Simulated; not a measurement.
# Mn2As2, r2SCAN +U: a self-consistent calculation at fixed positions

Program: an electronic-structure code (development build), plane waves with its own PAW datasets. The cell is a known structure type with other elements put in, at an estimated volume. It was generated, and needn't be a real material.

## Input

Lengths are in Å, energies in eV and positions fractional. Keys for the starting density, mixing and convergence are left out.

```yaml
crystal:
  lattice:
    - [2.84140281, 2.84140281, 0.0]
    - [-2.84140281, 2.84140281, 0.0]
    - [0.0, 0.0, 5.68280562]
  atoms:
    - { symbol: Mn, position: [0.0, 0.0, 0.0], spin: 4.0 }
    - { symbol: Mn, position: [0.5, 0.5, 0.5], spin: 4.0 }
    - { symbol: As, position: [0.5, 0.0, 0.25] }
    - { symbol: As, position: [0.0, 0.5, 0.75] }
kpoints:
  mp_grid: { grid: [5, 5, 3], shift: [0.0, 0.0, 0.5] }
magnetization:
  spin_polarized: true
scf:
  occupations: { method: fermi_dirac, width: 0.0116 }
hamiltonian:
  pseudopotentials: { kind: paw }
  xc: r2scan
  hubbard:
    projectors: all-electron-ortho-atomic
    sites: [{ species: Mn, l: d, u_eff: 3.57 }]
basis:
  ecutwfc: 500
```

## Result

- Free energy: -17535.7822 eV per cell, -4383.9455 eV per atom (its zero depends on the PAW datasets)
- Energy extrapolated to zero smearing: -17535.7814 eV per cell
- Valence electrons: 60
- k-points at the start of the run: 12
- Spin: collinear
- Total spin moment of the cell: about 8.0 μB

Electrons near each atom are the smooth valence density's integral over a sphere (radii in Å: Mn 1.40, As 1.40). The spheres may overlap, only waves up to 11 Å⁻¹ are summed, and the values aren't ionic charges. The spin moments are the program's own, from other spheres that don't overlap.

| Atom | Electrons | Spin moment, μB |
|---|---|---|
| Mn 1 | 14.14 | 4.19 |
| Mn 2 | 14.14 | 4.19 |
| As 3 | 14.26 | -0.35 |
| As 4 | 14.26 | -0.35 |

Long-wave Fourier components of the smooth valence density, as its integral over the cell times exp(-iG·r), in electrons:

| h k l | d, Å | Re | Im |
|---|---|---|---|
| 0 1 1 | 3.281 | 21.6 | -21.4 |
| 0 1 -1 | 3.281 | 21.6 | 21.4 |
| 1 0 1 | 3.281 | 21.6 | 21.4 |
| 1 0 -1 | 3.281 | 21.6 | -21.4 |
| 0 0 2 | 2.841 | 0.47 | 0.00 |
| 1 1 0 | 2.841 | 0.48 | 0.00 |
| 1 -1 0 | 2.841 | 0.48 | 0.00 |
| 0 2 0 | 2.009 | 29.5 | 0.00 |
| 1 1 2 | 2.009 | 29.5 | 0.00 |
| 1 1 -2 | 2.009 | 29.5 | 0.00 |
| 1 -1 2 | 2.009 | 29.5 | 0.00 |
| 1 -1 -2 | 2.009 | 29.5 | 0.00 |
| 2 0 0 | 2.009 | 29.5 | 0.00 |
| 1 2 1 | 1.713 | 12.6 | 11.9 |

This state isn't known to be the ground state.
